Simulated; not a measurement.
# Li2SnCu, a composed functional: a self-consistent calculation at fixed positions

Program: an electronic-structure code (development build), plane waves with its own PAW datasets. The cell is strained, with displaced atoms. It was generated, and needn't be a real material.

## Input

Lengths are in Å, energies in eV and positions fractional. Keys for the starting density, mixing and convergence are left out.

```yaml
crystal:
  lattice:
    - [0.076645, 3.236376, 3.365013]
    - [3.261159, 0.162827, 3.278831]
    - [3.3043, 3.193334, 0.119687]
  atoms:
    - { symbol: Li, position: [0.503471, 0.501579, 0.453247] }
    - { symbol: Sn, position: [0.980283, 0.067036, 0.01719] }
    - { symbol: Cu, position: [0.813554, 0.734767, 0.629265] }
    - { symbol: Li, position: [0.335695, 0.270395, 0.205655] }
kpoints:
  mp_grid: { grid: [3, 3, 3], shift: [0, 0, 0] }
magnetization:
  spin_polarized: false
scf:
  occupations: { method: fermi_dirac }
hamiltonian:
  pseudopotentials: { kind: paw }
  xc: { exchange: pbe, correlation: pbe, exx: { coeff: 0.441 } }
basis:
  ecutwfc: 420
```

## Result

The hybrid ran on the mesh above. Its free energy and density were then corrected to a 5×5×5 mesh, by adding the change that a PBE run showed between the two meshes.

- Free energy: -13064.1137 eV per cell, -3266.0284 eV per atom (its zero depends on the PAW datasets)
- Valence electrons: 39
- k-points at the start of the run: 14
- Spin: not polarised

Electrons near each atom are the smooth valence density's integral over a sphere (radii in Å: Li 1.40, Sn 1.40, Cu 1.40). The spheres may overlap, only waves up to 11 Å⁻¹ are summed, and the values aren't ionic charges.

| Atom | Electrons |
|---|---|
| Li 1 | 2.70 |
| Sn 2 | 12.46 |
| Cu 3 | 18.70 |
| Li 4 | 2.87 |

Long-wave Fourier components of the smooth valence density, as the integral over the cell of the density times exp(-iG·r), in electrons:

| h k l | d, Å | Re | Im |
|---|---|---|---|
| 1 1 1 | 3.848 | 14.9 | -16.9 |
| 1 0 0 | 3.727 | 12.6 | 14.1 |
| 0 0 1 | 3.660 | -2.86 | 7.85 |
| 0 1 0 | 3.592 | 4.76 | 9.80 |
| 1 1 0 | 3.257 | -5.71 | 3.16 |
| 0 1 1 | 3.243 | -2.48 | -15.6 |
| 1 0 1 | 3.127 | -5.54 | -4.10 |
| 2 1 1 | 2.332 | 21.3 | -1.91 |
| 1 2 1 | 2.308 | 17.9 | 1.66 |
| 1 1 2 | 2.294 | 12.7 | 9.46 |
| 1 0 -1 | 2.288 | 13.5 | -11.8 |
| 1 -1 0 | 2.210 | 18.8 | -3.45 |
| 0 1 -1 | 2.187 | 18.0 | -10.4 |
| 2 2 1 | 2.004 | -0.48 | 6.89 |

This state isn't known to be the ground state.
